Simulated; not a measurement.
# Cs2In6V2, ωPBEh: a self-consistent calculation at fixed positions

Program: an electronic-structure code (development build), plane waves with its own PAW datasets. The cell is a known structure type with other elements put in, at an estimated volume. It was generated, and needn't be a real material.

## Input

Lengths are in Å, energies in eV and positions fractional. Keys for the starting density, mixing and convergence are left out.

```yaml
crystal:
  lattice:
    - [3.675249, 6.365718, 0.0]
    - [-3.675249, 6.365718, 0.0]
    - [0.0, 0.0, 6.129034]
  atoms:
    - { symbol: Cs, position: [0.3333, 0.3334, 0.25] }
    - { symbol: Cs, position: [0.6666, 0.6667, 0.75] }
    - { symbol: In, position: [0.169, 0.662, 0.75] }
    - { symbol: In, position: [0.338, 0.831, 0.25] }
    - { symbol: In, position: [0.169, 0.169, 0.75] }
    - { symbol: In, position: [0.831, 0.338, 0.25] }
    - { symbol: In, position: [0.662, 0.169, 0.75] }
    - { symbol: In, position: [0.831, 0.831, 0.25] }
    - { symbol: V, position: [0.0, 0.0, 0.0] }
    - { symbol: V, position: [0.0, 0.0, 0.5] }
kpoints:
  mp_grid: { grid: [2, 2, 2], shift: [0, 0, 0] }
magnetization:
  spin_polarized: false
scf:
  occupations: { method: methfessel_paxton, width: 0.2636 }
hamiltonian:
  pseudopotentials: { kind: paw }
  xc: wpbeh
basis:
  ecutwfc: 420
```

## Result

The hybrid ran on the mesh above. Its free energy and density were then corrected to a 3×3×3 mesh, by adding the change that a PBE run showed between the two meshes.

- Free energy: -50755.7359 eV per cell, -5075.5736 eV per atom (its zero depends on the PAW datasets)
- Valence electrons: 122
- k-points at the start of the run: 6
- Spin: not polarised

Electrons near each atom are the smooth valence density's integral over a sphere (radii in Å: Cs 1.40, In 1.40, V 1.40). The spheres may overlap, only waves up to 11 Å⁻¹ are summed, and the values aren't ionic charges.

| Atom | Electrons |
|---|---|
| Cs 1 | 6.74 |
| Cs 2 | 6.74 |
| In 3 | 11.47 |
| In 4 | 11.47 |
| In 5 | 11.47 |
| In 6 | 11.47 |
| In 7 | 11.47 |
| In 8 | 11.47 |
| V 9 | 12.21 |
| V 10 | 12.21 |

Long-wave Fourier components of the smooth valence density, as its integral over the cell times exp(-iG·r), in electrons:

| h k l | d, Å | Re | Im |
|---|---|---|---|
| 1 1 0 | 6.366 | 26.7 | 0.00 |
| 1 0 0 | 6.366 | 26.7 | 0.00 |
| 0 1 0 | 6.366 | 26.7 | 0.00 |
| 1 1 1 | 4.415 | -8.57 | 0.00 |
| 1 1 -1 | 4.415 | 8.57 | 0.00 |
| 1 0 1 | 4.415 | 8.58 | 0.00 |
| 1 0 -1 | 4.415 | -8.58 | 0.00 |
| 0 1 1 | 4.415 | 8.58 | 0.00 |
| 0 1 -1 | 4.415 | -8.58 | 0.00 |
| 2 1 0 | 3.675 | 9.75 | 0.00 |
| 1 2 0 | 3.675 | 9.75 | 0.00 |
| 1 -1 0 | 3.675 | 9.75 | 0.01 |
| 2 2 0 | 3.183 | -10.2 | 0.00 |
| 2 0 0 | 3.183 | -10.2 | 0.00 |

This state isn't known to be the ground state.
